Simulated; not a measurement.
# O3AlBi, PBEsol: a self-consistent calculation at fixed positions

Program: an electronic-structure code (development build), plane waves with its own PAW datasets. The cell is a known structure type with other elements put in, at an estimated volume. It was generated, and needn't be a real material.

## Input

Lengths are in Å, energies in eV and positions fractional. Keys for the starting density, mixing and convergence are left out.

```yaml
crystal:
  lattice:
    - [3.864897, 0.0, 0.0]
    - [0.0, 3.864897, 0.0]
    - [0.0, 0.0, 3.864897]
  atoms:
    - { symbol: O, position: [0.5, 0.0, 0.0] }
    - { symbol: O, position: [0.0, 0.5, 0.0] }
    - { symbol: O, position: [0.0, 0.0, 0.5] }
    - { symbol: Al, position: [0.0, 0.0, 0.0] }
    - { symbol: Bi, position: [0.5, 0.5, 0.5] }
kpoints:
  mp_grid: { grid: [5, 5, 5], shift: [0.0, 0.0, 0.0] }
magnetization:
  spin_polarized: false
scf:
  occupations: { method: fermi_dirac }
  lower_state_search: "off"
hamiltonian:
  pseudopotentials: { kind: paw }
  xc: pbesol
basis:
  ecutwfc: 420
```

## Result

- Free energy: -14451.6746 eV per cell, -2890.3349 eV per atom (its zero depends on the PAW datasets)
- Energy extrapolated to zero smearing: -14451.6746 eV per cell
- Valence electrons: 36
- k-points at the start of the run: 10
- Spin: not polarised

Electrons near each atom are the smooth valence density's integral over a sphere (radii in Å: O 0.95, Al 1.40, Bi 1.40). The spheres may overlap, only waves up to 11 Å⁻¹ are summed, and the values aren't ionic charges.

| Atom | Electrons |
|---|---|
| O 1 | 5.68 |
| O 2 | 5.68 |
| O 3 | 5.68 |
| Al 4 | 3.58 |
| Bi 5 | 12.39 |

Long-wave Fourier components of the smooth valence density, as its integral over the cell times exp(-iG·r), in electrons:

| h k l | d, Å | Re | Im |
|---|---|---|---|
| 0 0 1 | 3.865 | -3.58 | 0.00 |
| 0 1 0 | 3.865 | -3.58 | 0.00 |
| 1 0 0 | 3.865 | -3.58 | 0.00 |
| 0 1 1 | 2.733 | 3.09 | 0.00 |
| 0 1 -1 | 2.733 | 3.09 | 0.00 |
| 1 0 1 | 2.733 | 3.09 | 0.00 |
| 1 0 -1 | 2.733 | 3.09 | 0.00 |
| 1 1 0 | 2.733 | 3.09 | 0.00 |
| 1 -1 0 | 2.733 | 3.09 | 0.00 |
| 1 1 1 | 2.231 | -15.8 | 0.00 |
| 1 1 -1 | 2.231 | -15.8 | 0.00 |
| 1 -1 1 | 2.231 | -15.8 | 0.00 |
| 1 -1 -1 | 2.231 | -15.8 | 0.00 |
| 0 0 2 | 1.932 | 12.6 | 0.00 |

This state isn't known to be the ground state.
